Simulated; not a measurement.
# PdK2BrCl5, revPBE: a self-consistent calculation at fixed positions

Program: an electronic-structure code (development build), plane waves with its own PAW datasets. The cell is a crystal's, with a point defect. It was generated, and needn't be a real material.

## Input

Lengths are in Å, energies in eV and positions fractional. Keys for the starting density, mixing and convergence are left out.

```yaml
crystal:
  lattice:
    - [0.024815, 5.073591, 4.891767]
    - [4.848513, 0.137716, 4.778866]
    - [4.92582, 5.037997, 0.060409]
  atoms:
    - { symbol: Pd, position: [0.990924, 0.027903, 0.003982] }
    - { symbol: K, position: [0.263089, 0.234139, 0.25534] }
    - { symbol: K, position: [0.734493, 0.766909, 0.752516] }
    - { symbol: Br, position: [0.764626, 0.202906, 0.275659] }
    - { symbol: Cl, position: [0.227059, 0.7876, 0.218538] }
    - { symbol: Cl, position: [0.223256, 0.75804, 0.786968] }
    - { symbol: Cl, position: [0.758951, 0.210229, 0.770634] }
    - { symbol: Cl, position: [0.231753, 0.228715, 0.776048] }
    - { symbol: Cl, position: [0.798052, 0.744748, 0.226774] }
kpoints:
  mp_grid: { grid: [3, 3, 3], shift: [0.5, 0.0, 0.0] }
magnetization:
  spin_polarized: false
scf:
  occupations: { method: gaussian, width: 0.1539 }
  lower_state_search: "off"
hamiltonian:
  pseudopotentials: { kind: paw }
  xc: revpbe
basis:
  ecutwfc: 420
```

## Result

- Free energy: -18267.1445 eV per cell, -2029.6827 eV per atom (its zero depends on the PAW datasets)
- Energy extrapolated to zero smearing: -18267.1445 eV per cell
- Valence electrons: 78
- k-points at the start of the run: 14
- Spin: not polarised

Electrons near each atom are the smooth valence density's integral over a sphere (radii in Å: Pd 1.40, K 1.40, Br 1.40, Cl 1.28). The spheres may overlap, only waves up to 11 Å⁻¹ are summed, and the values aren't ionic charges.

| Atom | Electrons |
|---|---|
| Pd 1 | 17.91 |
| K 2 | 7.80 |
| K 3 | 7.81 |
| Br 4 | 6.31 |
| Cl 5 | 6.27 |
| Cl 6 | 6.22 |
| Cl 7 | 6.22 |
| Cl 8 | 6.37 |
| Cl 9 | 6.25 |

Long-wave Fourier components of the smooth valence density, as its integral over the cell times exp(-iG·r), in electrons:

| h k l | d, Å | Re | Im |
|---|---|---|---|
| 1 1 1 | 5.726 | 17.7 | -1.82 |
| 1 0 0 | 5.691 | 19.3 | 0.44 |
| 0 0 1 | 5.635 | 19.5 | -0.05 |
| 0 1 0 | 5.518 | 21.9 | -1.98 |
| 1 0 1 | 4.984 | 11.9 | -2.86 |
| 0 1 1 | 4.874 | 12.2 | -0.52 |
| 1 1 0 | 4.803 | 11.4 | 0.47 |
| 1 1 2 | 3.522 | 16.4 | -2.03 |
| 2 1 1 | 3.521 | 15.5 | -1.40 |
| 1 -1 0 | 3.449 | 16.1 | 1.80 |
| 1 0 -1 | 3.441 | 16.7 | 0.27 |
| 1 2 1 | 3.401 | 15.3 | -4.53 |
| 0 1 -1 | 3.398 | 15.0 | 0.05 |
| 2 1 2 | 3.034 | 9.74 | -1.13 |

This state isn't known to be the ground state.
